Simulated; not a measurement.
# TiCoSn, a composed functional: a self-consistent calculation at fixed positions

Program: an electronic-structure code (development build), plane waves with its own PAW datasets. The cell matches entry 1527929 of the Crystallography Open Database, at 1.044 times its volume per atom.

## Input

Lengths are in Å, energies in eV and positions fractional. Keys for the starting density, mixing and convergence are left out.

```yaml
crystal:
  lattice:
    - [0.0, 3.04192648, 3.04192648]
    - [3.04192648, 0.0, 3.04192648]
    - [3.04192648, 3.04192648, 0.0]
  atoms:
    - { symbol: Ti, position: [0.25, 0.25, 0.25] }
    - { symbol: Co, position: [0.0, 0.0, 0.0] }
    - { symbol: Sn, position: [0.5, 0.5, 0.5] }
kpoints:
  mp_grid: { grid: [5, 5, 5], shift: [0.0, 0.0, 0.0] }
magnetization:
  spin_polarized: false
scf:
  occupations: { method: gaussian, width: 0.0507 }
  lower_state_search: "off"
hamiltonian:
  pseudopotentials: { kind: paw }
  xc: { exchange: slater, correlation: pbe }
basis:
  ecutwfc: 420
```

## Result

- Free energy: -13282.6558 eV per cell, -4427.5519 eV per atom (its zero depends on the PAW datasets)
- Energy extrapolated to zero smearing: -13282.6549 eV per cell
- Valence electrons: 43
- k-points at the start of the run: 10
- Spin: not polarised

Electrons near each atom are the smooth valence density's integral over a sphere (radii in Å: Ti 1.40, Co 1.39, Sn 1.40). The spheres may overlap, only waves up to 11 Å⁻¹ are summed, and the values aren't ionic charges.

| Atom | Electrons |
|---|---|
| Ti 1 | 11.14 |
| Co 2 | 16.43 |
| Sn 3 | 12.45 |

Long-wave Fourier components of the smooth valence density, as its integral over the cell times exp(-iG·r), in electrons:

| h k l | d, Å | Re | Im |
|---|---|---|---|
| 0 0 1 | 3.513 | 4.31 | -8.08 |
| 0 1 0 | 3.513 | 4.31 | -8.08 |
| 1 0 0 | 3.513 | 4.31 | -8.08 |
| 1 1 1 | 3.513 | 4.31 | 8.08 |
| 0 1 1 | 3.042 | 13.5 | 0.00 |
| 1 0 1 | 3.042 | 13.5 | 0.00 |
| 1 1 0 | 3.042 | 13.5 | 0.00 |
| 0 1 -1 | 2.151 | 21.1 | 0.00 |
| 1 0 -1 | 2.151 | 21.1 | 0.00 |
| 1 1 2 | 2.151 | 21.1 | 0.00 |
| 1 2 1 | 2.151 | 21.1 | 0.00 |
| 1 -1 0 | 2.151 | 21.1 | 0.00 |
| 2 1 1 | 2.151 | 21.1 | 0.00 |
| 0 1 2 | 1.834 | 4.20 | 4.20 |

This state isn't known to be the ground state.
